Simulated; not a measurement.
# Ba2S6Ta2, r2SCAN: a self-consistent calculation at fixed positions

Program: an electronic-structure code (development build), plane waves with its own PAW datasets. The cell matches entry 4343774 of the Crystallography Open Database, at 1.037 times its volume per atom.

## Input

Lengths are in Å, energies in eV and positions fractional. Keys for the starting density, mixing and convergence are left out.

```yaml
crystal:
  lattice:
    - [6.929332, 0.0, 0.0]
    - [-3.464666, 6.000978, 0.0]
    - [0.0, 0.0, 5.813918]
  atoms:
    - { symbol: Ba, position: [0.3333, 0.6667, 0.75] }
    - { symbol: Ba, position: [0.6666, 0.3333, 0.25] }
    - { symbol: S, position: [0.1686, 0.3372, 0.25] }
    - { symbol: S, position: [0.8314, 0.1686, 0.75] }
    - { symbol: S, position: [0.6628, 0.8314, 0.25] }
    - { symbol: S, position: [0.8314, 0.6628, 0.75] }
    - { symbol: S, position: [0.1686, 0.8314, 0.25] }
    - { symbol: S, position: [0.3372, 0.1686, 0.75] }
    - { symbol: Ta, position: [0.0, 0.0, 0.0] }
    - { symbol: Ta, position: [0.0, 0.0, 0.5] }
kpoints:
  mp_grid: { grid: [3, 3, 3], shift: [0.0, 0.0, 0.5] }
magnetization:
  spin_polarized: false
scf:
  occupations: { method: fermi_dirac, width: 0.1355 }
  lower_state_search: "off"
hamiltonian:
  pseudopotentials: { kind: paw }
  xc: r2scan
basis:
  ecutwfc: 500
```

## Result

- Free energy: -37269.9901 eV per cell, -3726.9990 eV per atom (its zero depends on the PAW datasets)
- Energy extrapolated to zero smearing: -37269.8889 eV per cell
- Valence electrons: 82
- k-points at the start of the run: 8
- Spin: not polarised

Electrons near each atom are the smooth valence density's integral over a sphere (radii in Å: Ba 1.40, S 1.32, Ta 1.40). The spheres may overlap, only waves up to 11 Å⁻¹ are summed, and the values aren't ionic charges.

| Atom | Electrons |
|---|---|
| Ba 1 | 7.27 |
| Ba 2 | 7.27 |
| S 3 | 5.45 |
| S 4 | 5.45 |
| S 5 | 5.45 |
| S 6 | 5.45 |
| S 7 | 5.45 |
| S 8 | 5.45 |
| Ta 9 | 11.25 |
| Ta 10 | 11.25 |

Long-wave Fourier components of the smooth valence density, as its integral over the cell times exp(-iG·r), in electrons:

| h k l | d, Å | Re | Im |
|---|---|---|---|
| 0 1 0 | 6.001 | 18.6 | 0.00 |
| 1 0 0 | 6.001 | 18.6 | 0.00 |
| 1 -1 0 | 6.001 | 18.6 | 0.00 |
| 0 1 1 | 4.176 | -2.12 | 0.00 |
| 0 1 -1 | 4.176 | 2.12 | 0.00 |
| 1 0 1 | 4.176 | 2.12 | 0.00 |
| 1 0 -1 | 4.176 | -2.12 | 0.00 |
| 1 -1 1 | 4.176 | -2.12 | 0.00 |
| 1 -1 -1 | 4.176 | 2.12 | 0.00 |
| 1 1 0 | 3.465 | 16.9 | 0.00 |
| 1 -2 0 | 3.465 | 16.9 | 0.00 |
| 2 -1 0 | 3.465 | 16.9 | 0.01 |
| 0 2 0 | 3.001 | 1.70 | 0.00 |
| 2 0 0 | 3.001 | 1.70 | 0.00 |

This state isn't known to be the ground state.
